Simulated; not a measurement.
# Te2Au2Rb2, r2SCAN: a self-consistent calculation at fixed positions

Program: an electronic-structure code (development build), plane waves with its own PAW datasets. The cell is strained, with displaced atoms. It was generated, and needn't be a real material.

## Input

Lengths are in Å, energies in eV and positions fractional. Keys for the starting density, mixing and convergence are left out.

```yaml
crystal:
  lattice:
    - [5.899464, 0.03602, -0.051305]
    - [0.030814, 5.353107, -0.046215]
    - [-0.062273, -0.065573, 7.435257]
  atoms:
    - { symbol: Te, position: [0.249047, 0.021969, 0.27712] }
    - { symbol: Te, position: [0.765864, 0.987167, 0.714171] }
    - { symbol: Au, position: [0.013569, 0.044561, 0.026754] }
    - { symbol: Au, position: [0.521412, 0.988636, 0.988198] }
    - { symbol: Rb, position: [0.265439, 0.48094, 0.698838] }
    - { symbol: Rb, position: [0.758778, 0.480885, 0.272205] }
kpoints:
  mp_grid: { grid: [3, 4, 3], shift: [0.0, 0.5, 0.5] }
magnetization:
  spin_polarized: false
scf:
  occupations: { method: fermi_dirac, width: 0.0161 }
  lower_state_search: "off"
hamiltonian:
  pseudopotentials: { kind: paw }
  xc: r2scan
basis:
  ecutwfc: 500
```

## Result

- Free energy: -46876.5743 eV per cell, -7812.7624 eV per atom (its zero depends on the PAW datasets)
- Energy extrapolated to zero smearing: -46876.5743 eV per cell
- Valence electrons: 88
- k-points at the start of the run: 18
- Spin: not polarised

Electrons near each atom are the smooth valence density's integral over a sphere (radii in Å: Te 1.40, Au 1.40, Rb 1.40). The spheres may overlap, only waves up to 11 Å⁻¹ are summed, and the values aren't ionic charges.

| Atom | Electrons |
|---|---|
| Te 1 | 14.36 |
| Te 2 | 14.20 |
| Au 3 | 18.07 |
| Au 4 | 17.92 |
| Rb 5 | 7.44 |
| Rb 6 | 7.45 |

Long-wave Fourier components of the smooth valence density, as the integral over the cell of the density times exp(-iG·r), in electrons:

| h k l | d, Å | Re | Im |
|---|---|---|---|
| 0 0 1 | 7.434 | 25.5 | -2.08 |
| 1 0 0 | 5.899 | 1.24 | 0.79 |
| 0 1 0 | 5.352 | 44.9 | -5.69 |
| 1 0 -1 | 4.659 | 12.8 | 4.66 |
| 1 0 1 | 4.583 | -13.3 | -2.25 |
| 0 1 -1 | 4.380 | 30.4 | -1.51 |
| 0 1 1 | 4.308 | 23.4 | -3.71 |
| 1 1 0 | 3.987 | -2.01 | -4.07 |
| 1 -1 0 | 3.941 | 3.93 | 5.52 |
| 0 0 2 | 3.717 | -3.27 | -5.38 |
| 1 1 -1 | 3.550 | 30.6 | -3.43 |
| 1 -1 1 | 3.484 | -30.5 | 2.91 |
| 1 -1 -1 | 3.480 | 28.4 | 4.78 |
| 1 1 1 | 3.478 | -31.7 | -7.21 |

This state isn't known to be the ground state.
